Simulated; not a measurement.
# SbRuF6, r2SCAN +U with spin-orbit coupling: a self-consistent calculation at fixed positions

Program: an electronic-structure code (development build), plane waves with its own PAW datasets. The cell is a known structure type with other elements put in, at an estimated volume. It was generated, and needn't be a real material.

## Input

Lengths are in Å, energies in eV and positions fractional. Keys for the starting density, mixing and convergence are left out.

```yaml
crystal:
  lattice:
    - [2.583649, 4.475009, 0.0]
    - [-2.583649, 4.475009, 0.0]
    - [0.0, -2.983336, 4.628421]
  atoms:
    - { symbol: Sb, position: [0.5, 0.5, 0.5] }
    - { symbol: Ru, position: [0.0, 0.0, 0.0], spin: 2, spin_axis: [0.0, -0.54178, 0.84052] }
    - { symbol: F, position: [0.239, 0.619, 0.76] }
    - { symbol: F, position: [0.902, 0.239, 0.76] }
    - { symbol: F, position: [0.619, 0.902, 0.76] }
    - { symbol: F, position: [0.761, 0.381, 0.24] }
    - { symbol: F, position: [0.098, 0.761, 0.24] }
    - { symbol: F, position: [0.381, 0.098, 0.24] }
kpoints:
  mp_grid: { grid: [4, 4, 4], shift: [0.0, 0.0, 0.0] }
magnetization:
  noncollinear: true
  spin_orbit: true
scf:
  occupations: { method: methfessel_paxton, width: 0.1186 }
hamiltonian:
  pseudopotentials: { kind: paw_fr }
  xc: r2scan
  hubbard:
    projectors: all-electron-ortho-atomic
    sites: [{ species: Ru, l: d, u_eff: 3.02 }]
basis:
  ecutwfc: 500
```

## Result

- Free energy: -17227.7547 eV per cell, -2153.4693 eV per atom (its zero depends on the PAW datasets)
- Energy extrapolated to zero smearing: -17227.7547 eV per cell
- Valence electrons: 73
- k-points at the start of the run: 36
- Spin: spinor wavefunctions
- Total spin moment of the cell: about (0.0, -0.5, 0.8) μB

Electrons near each atom are the smooth valence density's integral over a sphere (radii in Å: Sb 1.40, Ru 1.40, F 0.96). The spheres may overlap, only waves up to 11 Å⁻¹ are summed, and the values aren't ionic charges. The spin moments are the program's own, under a smooth weight round each atom that overlaps its neighbours', so an atom can show some of a neighbour's spin and they needn't add up to the total.

| Atom | Electrons | Spin moment (x, y, z), μB |
|---|---|---|
| Sb 1 | 13.13 | 0.00, 0.00, 0.00 |
| Ru 2 | 15.65 | 0.00, -0.41, 0.63 |
| F 3 | 6.80 | 0.00, -0.03, 0.05 |
| F 4 | 6.80 | 0.00, -0.04, 0.06 |
| F 5 | 6.80 | 0.00, -0.03, 0.05 |
| F 6 | 6.80 | 0.00, -0.03, 0.05 |
| F 7 | 6.80 | 0.00, -0.04, 0.06 |
| F 8 | 6.80 | 0.00, -0.03, 0.05 |

Eigenvalues of the Hubbard occupation matrices (spin and orbital together):

- Ru 2 4d: 0.13 0.27 0.27 0.29 0.29 0.99 0.99 0.99 0.99 0.99

Long-wave Fourier components of the smooth valence density, as its integral over the cell times exp(-iG·r), in electrons:

| h k l | d, Å | Re | Im |
|---|---|---|---|
| 0 0 1 | 4.628 | 3.51 | 0.00 |
| 0 1 0 | 4.259 | 3.00 | 0.00 |
| 1 0 0 | 4.259 | 2.94 | 0.00 |
| 1 1 -1 | 4.259 | 2.99 | 0.00 |
| 1 1 0 | 3.761 | 24.5 | 0.00 |
| 0 1 -1 | 3.761 | 24.5 | 0.00 |
| 1 0 -1 | 3.761 | 24.4 | 0.00 |
| 0 1 1 | 2.743 | 14.3 | 0.00 |
| 1 0 1 | 2.743 | 14.2 | 0.00 |
| 1 1 -2 | 2.743 | 14.2 | 0.00 |
| 1 -1 0 | 2.584 | 1.47 | 0.00 |
| 1 2 -1 | 2.584 | 1.53 | 0.00 |
| 2 1 -1 | 2.584 | 1.44 | 0.00 |
| 1 1 1 | 2.360 | -0.78 | 0.00 |

A later search on this cell and these settings reached a state 1.4 meV per atom lower, so the state above isn't the ground state.
